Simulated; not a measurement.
# Ba3In2Br2O5, r2SCAN: a self-consistent calculation at fixed positions

Program: an electronic-structure code (development build), plane waves with its own PAW datasets. The cell is a known structure type with other elements put in, at an estimated volume. It was generated, and needn't be a real material.

## Input

Lengths are in Å, energies in eV and positions fractional. Keys for the starting density, mixing and convergence are left out.

```yaml
crystal:
  lattice:
    - [0.0, 4.314092, 0.0]
    - [4.314092, 0.0, 0.0]
    - [2.157046, 2.157046, -12.694587]
  atoms:
    - { symbol: Ba, position: [0.5, 0.5, 0.0] }
    - { symbol: Ba, position: [0.3386, 0.3386, 0.3228] }
    - { symbol: Ba, position: [0.6614, 0.6614, 0.6772] }
    - { symbol: In, position: [0.0822, 0.0822, 0.8356] }
    - { symbol: In, position: [0.9178, 0.9178, 0.1644] }
    - { symbol: Br, position: [0.2053, 0.2053, 0.5894] }
    - { symbol: Br, position: [0.7947, 0.7947, 0.4106] }
    - { symbol: O, position: [0.594, 0.094, 0.812] }
    - { symbol: O, position: [0.094, 0.594, 0.812] }
    - { symbol: O, position: [0.406, 0.906, 0.188] }
    - { symbol: O, position: [0.906, 0.406, 0.188] }
    - { symbol: O, position: [0.0, 0.0, 0.0] }
kpoints:
  mp_grid: { grid: [4, 4, 2], shift: [0.0, 0.0, 0.5] }
magnetization:
  spin_polarized: false
scf:
  occupations: { method: fermi_dirac, width: 0.013 }
  lower_state_search: "off"
hamiltonian:
  pseudopotentials: { kind: paw }
  xc: r2scan
basis:
  ecutwfc: 500
```

## Result

- Free energy: -37561.3917 eV per cell, -3130.1160 eV per atom (its zero depends on the PAW datasets)
- Energy extrapolated to zero smearing: -37561.3917 eV per cell
- Valence electrons: 100
- k-points at the start of the run: 10
- Spin: not polarised

Electrons near each atom are the smooth valence density's integral over a sphere (radii in Å: Ba 1.40, In 1.40, Br 1.40, O 0.95). The spheres may overlap, only waves up to 11 Å⁻¹ are summed, and the values aren't ionic charges.

| Atom | Electrons |
|---|---|
| Ba 1 | 7.29 |
| Ba 2 | 7.39 |
| Ba 3 | 7.39 |
| In 4 | 11.56 |
| In 5 | 11.56 |
| Br 6 | 6.19 |
| Br 7 | 6.19 |
| O 8 | 5.66 |
| O 9 | 5.66 |
| O 10 | 5.66 |
| O 11 | 5.66 |
| O 12 | 5.69 |

Long-wave Fourier components of the smooth valence density, as its integral over the cell times exp(-iG·r), in electrons:

| h k l | d, Å | Re | Im |
|---|---|---|---|
| 0 0 1 | 12.695 | 17.6 | 0.00 |
| 0 0 2 | 6.347 | -18.0 | 0.00 |
| 0 1 0 | 4.253 | 12.9 | 0.00 |
| 0 1 1 | 4.253 | 12.9 | 0.00 |
| 1 0 0 | 4.253 | 12.9 | 0.00 |
| 1 0 1 | 4.253 | 12.9 | 0.00 |
| 0 0 3 | 4.231 | -15.9 | 0.00 |
| 0 1 2 | 3.844 | 4.40 | 0.00 |
| 0 1 -1 | 3.844 | 4.40 | 0.00 |
| 1 0 2 | 3.844 | 4.40 | 0.00 |
| 1 0 -1 | 3.844 | 4.40 | 0.00 |
| 0 1 3 | 3.288 | -8.86 | 0.00 |
| 0 1 -2 | 3.288 | -8.86 | 0.00 |
| 1 0 3 | 3.288 | -8.86 | 0.00 |

This state isn't known to be the ground state.
